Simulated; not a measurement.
# ZrCs2Cl6, PBE with spin-orbit coupling: a self-consistent calculation at fixed positions

Program: an electronic-structure code (development build), plane waves with its own PAW datasets. The cell is strained, with displaced atoms. It was generated, and needn't be a real material.

## Input

Lengths are in Å, energies in eV and positions fractional. Keys for the starting density, mixing and convergence are left out.

```yaml
crystal:
  lattice:
    - [0.031927, 5.209029, 5.18007]
    - [5.200928, -0.002384, 5.214381]
    - [5.168423, 5.210835, 0.030121]
  atoms:
    - { symbol: Zr, position: [0.999531, 0.007903, 0.988039] }
    - { symbol: Cs, position: [0.244085, 0.261775, 0.253642] }
    - { symbol: Cs, position: [0.749767, 0.759844, 0.740008] }
    - { symbol: Cl, position: [0.76779, 0.235454, 0.235843] }
    - { symbol: Cl, position: [0.23231, 0.767492, 0.234869] }
    - { symbol: Cl, position: [0.236146, 0.76746, 0.767934] }
    - { symbol: Cl, position: [0.772687, 0.231328, 0.766629] }
    - { symbol: Cl, position: [0.236066, 0.231167, 0.760358] }
    - { symbol: Cl, position: [0.766461, 0.766739, 0.230418] }
kpoints:
  mp_grid: { grid: [3, 3, 3], shift: [0.5, 0.5, 0.5] }
magnetization:
  noncollinear: true
  spin_orbit: true
scf:
  occupations: { method: gaussian, width: 0.1197 }
hamiltonian:
  pseudopotentials: { kind: paw_fr }
  xc: pbe
basis:
  ecutwfc: 420
```

## Result

- Free energy: -22029.6573 eV per cell, -2447.7397 eV per atom (its zero depends on the PAW datasets)
- Energy extrapolated to zero smearing: -22029.6573 eV per cell
- Valence electrons: 72
- k-points at the start of the run: 14
- Spin: spinor wavefunctions, with every site's spin moment under 0.01 μB

Electrons near each atom are the smooth valence density's integral over a sphere (radii in Å: Zr 1.40, Cs 1.40, Cl 1.28). The spheres may overlap, only waves up to 11 Å⁻¹ are summed, and the values aren't ionic charges.

| Atom | Electrons |
|---|---|
| Zr 1 | 10.18 |
| Cs 2 | 6.69 |
| Cs 3 | 6.69 |
| Cl 4 | 6.26 |
| Cl 5 | 6.25 |
| Cl 6 | 6.28 |
| Cl 7 | 6.30 |
| Cl 8 | 6.28 |
| Cl 9 | 6.26 |

Long-wave Fourier components of the smooth valence density, as the integral over the cell of the density times exp(-iG·r), in electrons:

| h k l | d, Å | Re | Im |
|---|---|---|---|
| 0 1 0 | 6.016 | 13.3 | -0.40 |
| 1 1 1 | 6.013 | 13.9 | 0.18 |
| 0 0 1 | 5.966 | 12.4 | 0.61 |
| 1 0 0 | 5.963 | 13.6 | -0.03 |
| 1 0 1 | 5.211 | 8.61 | 0.43 |
| 1 1 0 | 5.182 | 8.57 | -0.21 |
| 0 1 1 | 5.168 | 8.57 | 1.43 |
| 1 2 1 | 3.682 | 6.95 | -1.00 |
| 0 1 -1 | 3.676 | 6.85 | -1.49 |
| 2 1 1 | 3.673 | 7.00 | -0.15 |
| 1 -1 0 | 3.670 | 6.94 | 1.18 |
| 1 1 2 | 3.669 | 6.86 | 1.77 |
| 1 0 -1 | 3.637 | 6.77 | -0.30 |
| 1 -1 1 | 3.143 | 4.96 | 0.86 |

This state isn't known to be the ground state.
